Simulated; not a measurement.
# Ba2Au4S4, a composed functional: a self-consistent calculation at fixed positions

Program: an electronic-structure code (development build), plane waves with its own PAW datasets. The cell is a slab in vacuum. It was generated, and needn't be a real material.

## Input

Lengths are in Å, energies in eV and positions fractional. Keys for the starting density, mixing and convergence are left out.

```yaml
crystal:
  lattice:
    - [6.41274, 0.0, 0.0]
    - [3.49935, -7.100202, 0.0]
    - [0.0, 0.0, 22.1906016]
  atoms:
    - { symbol: Ba, position: [0.340737, 0.816577, 0.41460335] }
    - { symbol: Ba, position: [0.453966, 0.612928, 0.6158489] }
    - { symbol: Au, position: [0.981577, 0.527317, 0.38304505] }
    - { symbol: Au, position: [0.399257, 0.219955, 0.5174129] }
    - { symbol: Au, position: [0.891326, 0.729221, 0.51353357] }
    - { symbol: Au, position: [0.894335, 0.224077, 0.51668783] }
    - { symbol: S, position: [0.953904, 0.611765, 0.61695496] }
    - { symbol: S, position: [0.246913, 0.018391, 0.54939473] }
    - { symbol: S, position: [0.84531, 0.8208, 0.41594651] }
    - { symbol: S, position: [0.539149, 0.433182, 0.48196401] }
kpoints:
  mp_grid: { grid: [3, 3, 1], shift: [0.0, 0.5, 0.0] }
magnetization:
  spin_polarized: false
scf:
  occupations: { method: fermi_dirac }
  lower_state_search: "off"
hamiltonian:
  pseudopotentials: { kind: paw }
  xc: { exchange: { pbe: 0.7, rpw86: 0.3 }, correlation: pbe }
efield:
  axis: 3
  dipole_correction: true
  amplitude: -0.182
basis:
  ecutwfc: 420
```

## Result

- Free energy: -68256.7256 eV per cell, -6825.6726 eV per atom (its zero depends on the PAW datasets)
- Energy extrapolated to zero smearing: -68256.7009 eV per cell
- Valence electrons: 120
- k-points at the start of the run: 5
- Spin: not polarised

Electrons near each atom are the smooth valence density's integral over a sphere (radii in Å: Ba 1.40, Au 1.40, S 1.32). The spheres may overlap, only waves up to 11 Å⁻¹ are summed, and the values aren't ionic charges.

| Atom | Electrons |
|---|---|
| Ba 1 | 7.30 |
| Ba 2 | 7.30 |
| Au 3 | 17.81 |
| Au 4 | 17.86 |
| Au 5 | 17.86 |
| Au 6 | 17.98 |
| S 7 | 5.22 |
| S 8 | 5.51 |
| S 9 | 5.55 |
| S 10 | 5.46 |

Long-wave Fourier components of the smooth valence density, as its integral over the cell times exp(-iG·r), in electrons:

| h k l | d, Å | Re | Im |
|---|---|---|---|
| 0 0 1 | 22.191 | -107 | -3.25 |
| 0 0 2 | 11.095 | 74.8 | 3.28 |
| 0 0 3 | 7.397 | -39.8 | 1.64 |
| 0 1 0 | 7.100 | -17.4 | 3.68 |
| 0 1 1 | 6.763 | 15.7 | 5.66 |
| 0 1 -1 | 6.763 | 6.98 | -3.96 |
| 0 1 2 | 5.981 | -5.70 | -19.3 |
| 0 1 -2 | 5.981 | 11.5 | -4.11 |
| 1 1 0 | 5.933 | -21.2 | 6.05 |
| 1 0 0 | 5.752 | 21.5 | 6.81 |
| 1 1 1 | 5.731 | 18.2 | 3.22 |
| 1 1 -1 | 5.731 | 16.3 | -15.9 |
| 1 0 1 | 5.568 | -16.1 | -16.6 |
| 1 0 -1 | 5.568 | -19.2 | 3.03 |

This state isn't known to be the ground state.
